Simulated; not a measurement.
# Lu2Co2AlC, PBE0: a self-consistent calculation at fixed positions

Program: an electronic-structure code (development build), plane waves with its own PAW datasets. The cell is a known structure type with other elements put in, at an estimated volume. It was generated, and needn't be a real material.

## Input

Lengths are in Å, energies in eV and positions fractional. Keys for the starting density, mixing and convergence are left out.

```yaml
crystal:
  lattice:
    - [-1.950182, 2.895855, 4.164885]
    - [3.900364, 0.0, 0.0]
    - [1.950182, 2.895855, -4.164885]
  atoms:
    - { symbol: Lu, position: [0.19023, 0.69023, 0.80977] }
    - { symbol: Lu, position: [0.80977, 0.30977, 0.19023] }
    - { symbol: Co, position: [0.292, 0.0, 0.292] }
    - { symbol: Co, position: [0.708, 0.0, 0.708] }
    - { symbol: Al, position: [0.5, 0.5, 0.5] }
    - { symbol: C, position: [0.0, 0.0, 0.0] }
kpoints:
  mp_grid: { grid: [2, 3, 2], shift: [0, 0, 0] }
magnetization:
  spin_polarized: false
scf:
  occupations: { method: cold, width: 0.2078 }
hamiltonian:
  pseudopotentials: { kind: paw }
  xc: pbe0
basis:
  ecutwfc: 420
```

## Result

The hybrid ran on the mesh above. Its free energy and density were then corrected to a 4×5×4 mesh, by adding the change that a PBE run showed between the two meshes.

- Free energy: -40498.6076 eV per cell, -6749.7679 eV per atom (its zero depends on the PAW datasets)
- Valence electrons: 91
- k-points at the start of the run: 6
- Spin: not polarised

Electrons near each atom are the smooth valence density's integral over a sphere (radii in Å: Lu 1.40, Co 1.39, Al 1.40, C 1.06). The spheres may overlap, only waves up to 11 Å⁻¹ are summed, and the values aren't ionic charges.

| Atom | Electrons |
|---|---|
| Lu 1 | 22.87 |
| Lu 2 | 22.87 |
| Co 3 | 17.72 |
| Co 4 | 17.72 |
| Al 5 | 2.60 |
| C 6 | 4.25 |

Long-wave Fourier components of the smooth valence density, as its integral over the cell times exp(-iG·r), in electrons:

| h k l | d, Å | Re | Im |
|---|---|---|---|
| 0 0 1 | 4.755 | 9.14 | 0.00 |
| 1 0 0 | 4.755 | 9.14 | 0.00 |
| 1 0 -1 | 4.165 | 4.22 | 0.00 |
| 0 1 0 | 3.532 | 15.5 | 0.00 |
| 1 -1 -1 | 3.532 | 15.5 | 0.00 |
| 0 1 1 | 3.235 | -39.5 | 0.00 |
| 1 -1 0 | 3.235 | -39.5 | 0.00 |
| 1 0 1 | 2.896 | 14.8 | 0.00 |
| 0 1 -1 | 2.555 | 18.8 | 0.00 |
| 1 1 0 | 2.555 | 18.8 | 0.00 |
| 1 -1 -2 | 2.555 | 18.8 | 0.00 |
| 2 -1 -1 | 2.555 | 18.8 | 0.00 |
| 1 0 -2 | 2.504 | -31.8 | 0.00 |
| 2 0 -1 | 2.504 | -31.8 | 0.00 |

This state isn't known to be the ground state.
